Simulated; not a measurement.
# RbHgI3, r2SCAN: a self-consistent calculation at fixed positions

Program: an electronic-structure code (development build), plane waves with its own PAW datasets. The cell is a known structure type with other elements put in, at an estimated volume, with no exact symmetry. It was generated, and needn't be a real material.

## Input

Lengths are in Å, energies in eV and positions fractional. Keys for the starting density, mixing and convergence are left out.

```yaml
crystal:
  lattice:
    - [5.50608445, 0.01042634, -0.04642213]
    - [0.01042634, 5.61540966, 0.04128059]
    - [-0.04642213, 0.04128059, 5.69756021]
  atoms:
    - { symbol: Rb, position: [0.999418, 0.998353, 0.940253] }
    - { symbol: Hg, position: [0.511502, 0.548085, 0.467944] }
    - { symbol: I, position: [0.970377, 0.480926, 0.520169] }
    - { symbol: I, position: [0.533884, 0.959264, 0.478882] }
    - { symbol: I, position: [0.463631, 0.485178, 0.995063] }
kpoints:
  mp_grid: { grid: [3, 3, 3], shift: [0.0, 0.5, 0.0] }
magnetization:
  spin_polarized: false
scf:
  occupations: { method: fermi_dirac }
  lower_state_search: "off"
hamiltonian:
  pseudopotentials: { kind: paw }
  xc: r2scan
basis:
  ecutwfc: 500
```

## Result

- Free energy: -39691.7336 eV per cell, -7938.3467 eV per atom (its zero depends on the PAW datasets)
- Energy extrapolated to zero smearing: -39691.7233 eV per cell
- Valence electrons: 80
- k-points at the start of the run: 14
- Spin: not polarised

Electrons near each atom are the smooth valence density's integral over a sphere (radii in Å: Rb 1.40, Hg 1.40, I 1.40). The spheres may overlap, only waves up to 11 Å⁻¹ are summed, and the values aren't ionic charges.

| Atom | Electrons |
|---|---|
| Rb 1 | 7.44 |
| Hg 2 | 18.94 |
| I 3 | 15.24 |
| I 4 | 15.38 |
| I 5 | 15.19 |

Long-wave Fourier components of the smooth valence density, as its integral over the cell times exp(-iG·r), in electrons:

| h k l | d, Å | Re | Im |
|---|---|---|---|
| 0 0 1 | 5.697 | -24.6 | -0.53 |
| 0 1 0 | 5.615 | -24.2 | 5.74 |
| 1 0 0 | 5.505 | -24.1 | 3.67 |
| 0 1 1 | 4.029 | 8.62 | -5.79 |
| 1 0 -1 | 3.992 | 7.22 | -16.6 |
| 0 1 -1 | 3.970 | 5.54 | -8.51 |
| 1 1 0 | 3.939 | 6.90 | -5.76 |
| 1 0 1 | 3.926 | 7.82 | -0.93 |
| 1 -1 0 | 3.923 | 8.83 | 9.78 |
| 1 -1 -1 | 3.265 | 21.4 | -5.03 |
| 1 1 -1 | 3.242 | 24.1 | 12.3 |
| 1 1 1 | 3.237 | 22.6 | 11.6 |
| 1 -1 1 | 3.198 | 23.6 | -6.29 |
| 0 0 2 | 2.848 | 42.1 | 8.05 |

This state isn't known to be the ground state.
